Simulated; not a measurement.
# Se2Na4, HSE06: a self-consistent calculation at fixed positions

Program: an electronic-structure code (development build), plane waves with its own PAW datasets. The cell is a known structure type with other elements put in, at an estimated volume. It was generated, and needn't be a real material.

## Input

Lengths are in Å, energies in eV and positions fractional. Keys for the starting density, mixing and convergence are left out.

```yaml
crystal:
  lattice:
    - [0.0, 0.0, 5.773151]
    - [3.87717, -3.87717, 2.886576]
    - [3.87717, 3.87717, -2.886576]
  atoms:
    - { symbol: Se, position: [0.25, 0.0, 0.0] }
    - { symbol: Se, position: [0.75, 0.0, 0.0] }
    - { symbol: Na, position: [0.658, 0.5, 0.816] }
    - { symbol: Na, position: [0.158, 0.184, 0.5] }
    - { symbol: Na, position: [0.342, 0.5, 0.184] }
    - { symbol: Na, position: [0.842, 0.816, 0.5] }
kpoints:
  mp_grid: { grid: [3, 2, 2], shift: [0, 0, 0] }
magnetization:
  spin_polarized: false
scf:
  occupations: { method: fermi_dirac }
hamiltonian:
  pseudopotentials: { kind: paw }
  xc: hse06
basis:
  ecutwfc: 420
```

## Result

The hybrid ran on the mesh above. Its free energy and density were then corrected to a 4×4×4 mesh, by adding the change that a PBE run showed between the two meshes.

- Free energy: -16890.7299 eV per cell, -2815.1216 eV per atom (its zero depends on the PAW datasets)
- Valence electrons: 68
- k-points at the start of the run: 6
- Spin: not polarised

Electrons near each atom are the smooth valence density's integral over a sphere (radii in Å: Se 1.40, Na 1.40). The spheres may overlap, only waves up to 11 Å⁻¹ are summed, and the values aren't ionic charges.

| Atom | Electrons |
|---|---|
| Se 1 | 14.84 |
| Se 2 | 14.84 |
| Na 3 | 8.21 |
| Na 4 | 8.21 |
| Na 5 | 8.21 |
| Na 6 | 8.21 |

Long-wave Fourier components of the smooth valence density, as its integral over the cell times exp(-iG·r), in electrons:

| h k l | d, Å | Re | Im |
|---|---|---|---|
| 0 0 1 | 5.483 | 18.8 | 0.00 |
| 0 1 0 | 5.483 | 18.8 | 0.00 |
| 0 1 1 | 3.877 | 13.5 | 0.00 |
| 0 1 -1 | 3.877 | 13.5 | 0.00 |
| 1 1 -2 | 2.973 | -20.3 | 0.00 |
| 1 2 -1 | 2.973 | 20.3 | 0.00 |
| 1 0 1 | 2.973 | -20.3 | 0.00 |
| 1 0 -2 | 2.973 | 20.3 | 0.00 |
| 1 1 1 | 2.973 | 20.3 | 0.00 |
| 1 2 0 | 2.973 | -20.3 | 0.00 |
| 1 -1 0 | 2.973 | 20.3 | 0.00 |
| 1 -1 -1 | 2.973 | -20.3 | 0.00 |
| 2 1 -1 | 2.887 | 4.66 | 0.00 |
| 0 0 2 | 2.742 | 24.2 | 0.00 |

This state isn't known to be the ground state.
